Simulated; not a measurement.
# IrRb2Cl6, r2SCAN: a self-consistent calculation at fixed positions

Program: an electronic-structure code (development build), plane waves with its own PAW datasets. The cell is a known structure type with other elements put in, at an estimated volume. It was generated, and needn't be a real material.

## Input

Lengths are in Å, energies in eV and positions fractional. Keys for the starting density, mixing and convergence are left out.

```yaml
crystal:
  lattice:
    - [0.0, 5.004354, 5.004354]
    - [5.004354, 0.0, 5.004354]
    - [5.004354, 5.004354, 0.0]
  atoms:
    - { symbol: Ir, position: [0.0, 0.0, 0.0] }
    - { symbol: Rb, position: [0.25, 0.25, 0.25] }
    - { symbol: Rb, position: [0.75, 0.75, 0.75] }
    - { symbol: Cl, position: [0.76, 0.24, 0.24] }
    - { symbol: Cl, position: [0.24, 0.76, 0.24] }
    - { symbol: Cl, position: [0.24, 0.76, 0.76] }
    - { symbol: Cl, position: [0.76, 0.24, 0.76] }
    - { symbol: Cl, position: [0.24, 0.24, 0.76] }
    - { symbol: Cl, position: [0.76, 0.76, 0.24] }
kpoints:
  mp_grid: { grid: [3, 3, 3], shift: [0.0, 0.0, 0.0] }
magnetization:
  spin_polarized: false
scf:
  occupations: { method: fermi_dirac }
  lower_state_search: "off"
hamiltonian:
  pseudopotentials: { kind: paw }
  xc: r2scan
basis:
  ecutwfc: 500
```

## Result

- Free energy: -25018.7668 eV per cell, -2779.8630 eV per atom (its zero depends on the PAW datasets)
- Energy extrapolated to zero smearing: -25018.6544 eV per cell
- Valence electrons: 77
- k-points at the start of the run: 4
- Spin: not polarised

Electrons near each atom are the smooth valence density's integral over a sphere (radii in Å: Ir 1.40, Rb 1.40, Cl 1.28). The spheres may overlap, only waves up to 11 Å⁻¹ are summed, and the values aren't ionic charges.

| Atom | Electrons |
|---|---|
| Ir 1 | 15.79 |
| Rb 2 | 7.44 |
| Rb 3 | 7.44 |
| Cl 4 | 6.20 |
| Cl 5 | 6.20 |
| Cl 6 | 6.20 |
| Cl 7 | 6.20 |
| Cl 8 | 6.20 |
| Cl 9 | 6.20 |

Long-wave Fourier components of the smooth valence density, as its integral over the cell times exp(-iG·r), in electrons:

| h k l | d, Å | Re | Im |
|---|---|---|---|
| 0 0 1 | 5.779 | 16.6 | 0.00 |
| 0 1 0 | 5.779 | 16.6 | 0.00 |
| 1 0 0 | 5.779 | 16.6 | 0.00 |
| 1 1 1 | 5.779 | 16.6 | 0.00 |
| 0 1 1 | 5.004 | 11.7 | 0.00 |
| 1 0 1 | 5.004 | 11.7 | 0.00 |
| 1 1 0 | 5.004 | 11.7 | 0.00 |
| 0 1 -1 | 3.539 | 12.7 | 0.00 |
| 1 0 -1 | 3.539 | 12.7 | 0.00 |
| 1 1 2 | 3.539 | 12.7 | 0.00 |
| 1 2 1 | 3.539 | 12.7 | 0.00 |
| 1 -1 0 | 3.539 | 12.7 | 0.00 |
| 2 1 1 | 3.539 | 12.7 | 0.00 |
| 0 1 2 | 3.018 | 9.43 | 0.00 |

This state isn't known to be the ground state.
